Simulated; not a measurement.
# Cu2Ag2S2, HSE06: a self-consistent calculation at fixed positions

Program: an electronic-structure code (development build), plane waves with its own PAW datasets. The cell is a known structure type with other elements put in, then strained and with its atoms displaced. It was generated, and needn't be a real material.

## Input

Lengths are in Å, energies in eV and positions fractional. Keys for the starting density, mixing and convergence are left out.

```yaml
crystal:
  lattice:
    - [3.90169, 0.015803, 0.016184]
    - [0.015668, 3.883999, 0.025564]
    - [0.024877, 0.039634, 5.978074]
  atoms:
    - { symbol: Cu, position: [0.219115, 0.77672, 0.104793] }
    - { symbol: Cu, position: [0.731276, 0.246971, 0.923372] }
    - { symbol: Ag, position: [0.273167, 0.248299, 0.454251] }
    - { symbol: Ag, position: [0.764278, 0.762042, 0.531195] }
    - { symbol: S, position: [0.279354, 0.249559, 0.866914] }
    - { symbol: S, position: [0.698219, 0.726906, 0.152764] }
kpoints:
  mp_grid: { grid: [3, 3, 2], shift: [0, 0, 0] }
magnetization:
  spin_polarized: false
scf:
  occupations: { method: fermi_dirac }
hamiltonian:
  pseudopotentials: { kind: paw }
  xc: hse06
basis:
  ecutwfc: 420
```

## Result

The hybrid ran on the mesh above. Its free energy and density were then corrected to a 5×5×3 mesh, by adding the change that a PBE run showed between the two meshes.

- Free energy: -30237.6577 eV per cell, -5039.6096 eV per atom (its zero depends on the PAW datasets)
- Valence electrons: 88
- k-points at the start of the run: 10
- Spin: not polarised

Electrons near each atom are the smooth valence density's integral over a sphere (radii in Å: Cu 1.40, Ag 1.40, S 1.32). The spheres may overlap, only waves up to 11 Å⁻¹ are summed, and the values aren't ionic charges.

| Atom | Electrons |
|---|---|
| Cu 1 | 19.55 |
| Cu 2 | 19.62 |
| Ag 3 | 18.06 |
| Ag 4 | 18.16 |
| S 5 | 6.27 |
| S 6 | 6.16 |

Long-wave Fourier components of the smooth valence density, as the integral over the cell of the density times exp(-iG·r), in electrons:

| h k l | d, Å | Re | Im |
|---|---|---|---|
| 0 0 1 | 5.978 | 2.74 | -4.49 |
| 1 0 0 | 3.901 | -1.50 | 0.11 |
| 0 1 0 | 3.884 | 3.73 | -0.33 |
| 1 0 1 | 3.280 | -17.3 | -0.61 |
| 0 1 1 | 3.276 | 15.4 | -3.06 |
| 1 0 -1 | 3.255 | 18.2 | 2.31 |
| 0 1 -1 | 3.237 | -13.5 | -1.26 |
| 0 0 2 | 2.989 | 33.1 | 0.10 |
| 1 1 0 | 2.764 | 0.30 | 5.21 |
| 1 -1 0 | 2.741 | 0.74 | -8.39 |
| 1 1 1 | 2.523 | 39.7 | -2.58 |
| 1 -1 -1 | 2.495 | -38.1 | -3.58 |
| 1 1 -1 | 2.494 | 42.3 | -0.45 |
| 1 -1 1 | 2.489 | -42.4 | -2.78 |

This state isn't known to be the ground state.
